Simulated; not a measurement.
# LuBi2O4Br, a composed functional: a self-consistent calculation at fixed positions

Program: an electronic-structure code (development build), plane waves with its own PAW datasets. The cell is strained, with displaced atoms. It was generated, and needn't be a real material.

## Input

Lengths are in Å, energies in eV and positions fractional. Keys for the starting density, mixing and convergence are left out.

```yaml
crystal:
  lattice:
    - [3.727343, 0.039664, -0.022006]
    - [0.039664, 3.826362, 0.060668]
    - [-0.052253, 0.144057, 9.301098]
  atoms:
    - { symbol: Lu, position: [0.971115, 0.01717, 0.001682] }
    - { symbol: Bi, position: [0.503765, 0.51553, 0.728861] }
    - { symbol: Bi, position: [0.486784, 0.509923, 0.267894] }
    - { symbol: O, position: [0.512523, 0.990651, 0.852981] }
    - { symbol: O, position: [0.004823, 0.495662, 0.854605] }
    - { symbol: O, position: [0.505253, 0.985206, 0.143833] }
    - { symbol: O, position: [0.997495, 0.505554, 0.142807] }
    - { symbol: Br, position: [0.995871, 0.005266, 0.501181] }
kpoints:
  mp_grid: { grid: [5, 5, 2], shift: [0.5, 0.5, 0.5] }
magnetization:
  spin_polarized: false
scf:
  occupations: { method: fermi_dirac }
  lower_state_search: "off"
hamiltonian:
  pseudopotentials: { kind: paw }
  xc: { exchange: { rpbe: 0.69, slater: 0.31 }, correlation: lyp }
basis:
  ecutwfc: 420
```

## Result

- Free energy: -44164.5814 eV per cell, -5520.5727 eV per atom (its zero depends on the PAW datasets)
- Energy extrapolated to zero smearing: -44164.5814 eV per cell
- Valence electrons: 86
- k-points at the start of the run: 25
- Spin: not polarised

Electrons near each atom are the smooth valence density's integral over a sphere (radii in Å: Lu 1.40, Bi 1.40, O 0.95, Br 1.40). The spheres may overlap, only waves up to 11 Å⁻¹ are summed, and the values aren't ionic charges.

| Atom | Electrons |
|---|---|
| Lu 1 | 23.08 |
| Bi 2 | 12.80 |
| Bi 3 | 12.82 |
| O 4 | 5.73 |
| O 5 | 5.73 |
| O 6 | 5.75 |
| O 7 | 5.74 |
| Br 8 | 6.10 |

Long-wave Fourier components of the smooth valence density, as its integral over the cell times exp(-iG·r), in electrons:

| h k l | d, Å | Re | Im |
|---|---|---|---|
| 0 0 1 | 9.297 | 28.3 | -0.09 |
| 0 0 2 | 4.649 | -0.85 | -1.03 |
| 0 1 0 | 3.824 | 4.14 | 0.12 |
| 1 0 0 | 3.727 | 3.96 | 3.49 |
| 0 1 1 | 3.577 | 17.3 | -1.68 |
| 0 1 -1 | 3.498 | 17.1 | -1.46 |
| 1 0 -1 | 3.474 | 18.0 | 3.77 |
| 1 0 1 | 3.445 | 16.1 | 3.41 |
| 0 0 3 | 3.099 | 3.38 | -0.77 |
| 0 1 2 | 3.000 | 35.5 | -3.39 |
| 1 0 -2 | 2.925 | 34.1 | 3.50 |
| 0 1 -2 | 2.909 | 33.6 | -3.11 |
| 1 0 2 | 2.891 | 34.3 | 3.35 |
| 1 1 0 | 2.698 | 15.4 | 0.41 |

This state isn't known to be the ground state.
